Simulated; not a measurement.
# Tb2, r2SCAN: a self-consistent calculation at fixed positions

Program: an electronic-structure code (development build), plane waves with its own PAW datasets. The cell is a known structure type with other elements put in, at an estimated volume. It was generated, and needn't be a real material.

## Input

Lengths are in Å, energies in eV and positions fractional. Keys for the starting density, mixing and convergence are left out.

```yaml
crystal:
  lattice:
    - [3.548215, 0.0, 0.0]
    - [-1.774107, 3.072848, 0.0]
    - [0.0, 0.0, 5.666975]
  atoms:
    - { symbol: Tb, position: [0.33333, 0.66667, 0.25] }
    - { symbol: Tb, position: [0.66666, 0.33333, 0.75] }
kpoints:
  mp_grid: { grid: [6, 6, 3], shift: [0.0, 0.0, 0.5] }
magnetization:
  spin_polarized: false
scf:
  occupations: { method: fermi_dirac }
  lower_state_search: standard
hamiltonian:
  pseudopotentials: { kind: paw }
  xc: r2scan
basis:
  ecutwfc: 500
```

## Result

- Free energy: -19902.3689 eV per cell, -9951.1845 eV per atom (its zero depends on the PAW datasets)
- Energy extrapolated to zero smearing: -19902.2274 eV per cell
- Valence electrons: 38
- k-points at the start of the run: 56 (the crystal's symmetry wasn't imposed)
- Spin: not polarised

Electrons near each atom are the smooth valence density's integral over a sphere (radii in Å: Tb 1.40). The spheres may overlap, only waves up to 11 Å⁻¹ are summed, and the values aren't ionic charges.

| Atom | Electrons |
|---|---|
| Tb 1 | 16.84 |
| Tb 2 | 16.84 |

Long-wave Fourier components of the smooth valence density, as its integral over the cell times exp(-iG·r), in electrons:

| h k l | d, Å | Re | Im |
|---|---|---|---|
| 0 1 0 | 3.073 | -11.7 | 0.00 |
| 1 0 0 | 3.073 | -11.7 | 0.00 |
| 1 -1 0 | 3.073 | -11.7 | 0.00 |
| 0 0 2 | 2.833 | -22.0 | 0.00 |
| 0 1 1 | 2.701 | 18.4 | 0.00 |
| 0 1 -1 | 2.701 | -18.4 | 0.00 |
| 1 0 1 | 2.701 | -18.4 | 0.00 |
| 1 0 -1 | 2.701 | 18.4 | 0.00 |
| 1 -1 1 | 2.701 | 18.4 | 0.00 |
| 1 -1 -1 | 2.701 | -18.4 | 0.00 |
| 0 1 2 | 2.083 | 8.22 | 0.00 |
| 0 1 -2 | 2.083 | 8.22 | 0.00 |
| 1 0 2 | 2.083 | 8.23 | 0.00 |
| 1 0 -2 | 2.083 | 8.23 | 0.00 |

This state isn't known to be the ground state.
